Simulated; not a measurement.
# GeBaAg2Se4, PBE: a self-consistent calculation at fixed positions

Program: an electronic-structure code (development build), plane waves with its own PAW datasets. The cell matches entry 1509698 of the Crystallography Open Database, at 0.984 times its volume per atom.

## Input

Lengths are in Å, energies in eV and positions fractional. Keys for the starting density, mixing and convergence are left out.

```yaml
crystal:
  lattice:
    - [-3.510367, 3.612326, 4.104712]
    - [3.510367, -3.612326, 4.104712]
    - [3.510367, 3.612326, -4.104712]
  atoms:
    - { symbol: Ge, position: [0.5, 0.5, 0.0] }
    - { symbol: Ba, position: [0.0, 0.0, 0.0] }
    - { symbol: Ag, position: [0.7092, 0.2092, 0.5] }
    - { symbol: Ag, position: [0.2908, 0.7908, 0.5] }
    - { symbol: Se, position: [0.85125, 0.85325, 0.384] }
    - { symbol: Se, position: [0.46925, 0.46725, 0.616] }
    - { symbol: Se, position: [0.14875, 0.53275, 0.002] }
    - { symbol: Se, position: [0.53075, 0.14675, 0.998] }
kpoints:
  mp_grid: { grid: [4, 4, 4], shift: [0.0, 0.0, 0.0] }
magnetization:
  spin_polarized: false
scf:
  occupations: { method: fermi_dirac }
  lower_state_search: "off"
hamiltonian:
  pseudopotentials: { kind: paw }
  xc: pbe
basis:
  ecutwfc: 420
```

## Result

- Free energy: -47307.6050 eV per cell, -5913.4506 eV per atom (its zero depends on the PAW datasets)
- Energy extrapolated to zero smearing: -47307.6023 eV per cell
- Valence electrons: 126
- k-points at the start of the run: 18
- Spin: not polarised

Electrons near each atom are the smooth valence density's integral over a sphere (radii in Å: Ge 1.40, Ba 1.40, Ag 1.40, Se 1.40). The spheres may overlap, only waves up to 11 Å⁻¹ are summed, and the values aren't ionic charges.

| Atom | Electrons |
|---|---|
| Ge 1 | 13.24 |
| Ba 2 | 7.31 |
| Ag 3 | 18.01 |
| Ag 4 | 18.01 |
| Se 5 | 15.12 |
| Se 6 | 15.12 |
| Se 7 | 15.12 |
| Se 8 | 15.12 |

Long-wave Fourier components of the smooth valence density, as its integral over the cell times exp(-iG·r), in electrons:

| h k l | d, Å | Re | Im |
|---|---|---|---|
| 0 1 -1 | 5.423 | -24.6 | 0.00 |
| 1 0 0 | 5.423 | -24.6 | 0.00 |
| 0 1 0 | 5.336 | -7.45 | 0.00 |
| 1 0 -1 | 5.336 | -7.45 | 0.00 |
| 0 0 1 | 5.035 | -7.18 | 0.00 |
| 1 -1 0 | 5.035 | -7.18 | 0.00 |
| 1 1 -1 | 4.105 | -31.8 | 0.00 |
| 1 -1 1 | 3.612 | 7.66 | 0.00 |
| 1 -1 -1 | 3.510 | 6.63 | 0.00 |
| 0 2 -1 | 3.181 | 34.1 | -35.7 |
| 1 1 0 | 3.181 | 34.1 | 35.7 |
| 1 1 -2 | 3.181 | 34.1 | 35.7 |
| 2 0 -1 | 3.181 | 34.1 | -35.7 |
| 0 1 -2 | 2.991 | 6.24 | -23.4 |

This state isn't known to be the ground state.
